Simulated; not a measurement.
# Bi5Yb, r2SCAN: a self-consistent calculation at fixed positions

Program: an electronic-structure code (development build), plane waves with its own PAW datasets. The cell is a known structure type with other elements put in, at an estimated volume. It was generated, and needn't be a real material.

## Input

Lengths are in Å, energies in eV and positions fractional. Keys for the starting density, mixing and convergence are left out.

```yaml
crystal:
  lattice:
    - [3.181352, 5.510263, 0.0]
    - [-3.181352, 5.510263, 0.0]
    - [0.0, 0.0, 5.256812]
  atoms:
    - { symbol: Bi, position: [0.5, 0.5, 0.5] }
    - { symbol: Bi, position: [0.5, 0.0, 0.5] }
    - { symbol: Bi, position: [0.0, 0.5, 0.5] }
    - { symbol: Bi, position: [0.3333, 0.3334, 0.0] }
    - { symbol: Bi, position: [0.6666, 0.6667, 0.0] }
    - { symbol: Yb, position: [0.0, 0.0, 0.0] }
kpoints:
  mp_grid: { grid: [3, 3, 4], shift: [0.0, 0.0, 0.5] }
magnetization:
  spin_polarized: false
scf:
  occupations: { method: fermi_dirac }
  lower_state_search: standard
hamiltonian:
  pseudopotentials: { kind: paw }
  xc: r2scan
basis:
  ecutwfc: 500
```

## Result

- Free energy: -75859.5345 eV per cell, -12643.2558 eV per atom (its zero depends on the PAW datasets)
- Energy extrapolated to zero smearing: -75859.4764 eV per cell
- Valence electrons: 99
- k-points at the start of the run: 8
- Spin: not polarised

Electrons near each atom are the smooth valence density's integral over a sphere (radii in Å: Bi 1.40, Yb 1.40). The spheres may overlap, only waves up to 11 Å⁻¹ are summed, and the values aren't ionic charges.

| Atom | Electrons |
|---|---|
| Bi 1 | 12.88 |
| Bi 2 | 12.88 |
| Bi 3 | 12.88 |
| Bi 4 | 12.93 |
| Bi 5 | 12.93 |
| Yb 6 | 21.91 |

Long-wave Fourier components of the smooth valence density, as its integral over the cell times exp(-iG·r), in electrons:

| h k l | d, Å | Re | Im |
|---|---|---|---|
| 0 1 0 | 5.510 | -3.40 | 0.00 |
| 1 0 0 | 5.510 | -3.40 | 0.00 |
| 1 1 0 | 5.510 | -3.40 | 0.00 |
| 0 0 1 | 5.257 | 8.98 | 0.00 |
| 0 1 1 | 3.804 | 18.4 | 0.00 |
| 0 1 -1 | 3.804 | 18.4 | 0.00 |
| 1 0 1 | 3.804 | 18.4 | 0.00 |
| 1 0 -1 | 3.804 | 18.4 | 0.00 |
| 1 1 1 | 3.804 | 18.4 | 0.00 |
| 1 1 -1 | 3.804 | 18.4 | 0.00 |
| 1 -1 0 | 3.181 | 25.2 | 0.01 |
| 1 2 0 | 3.181 | 25.2 | -0.01 |
| 2 1 0 | 3.181 | 25.2 | 0.01 |
| 0 2 0 | 2.755 | 29.8 | 0.00 |

This state isn't known to be the ground state.
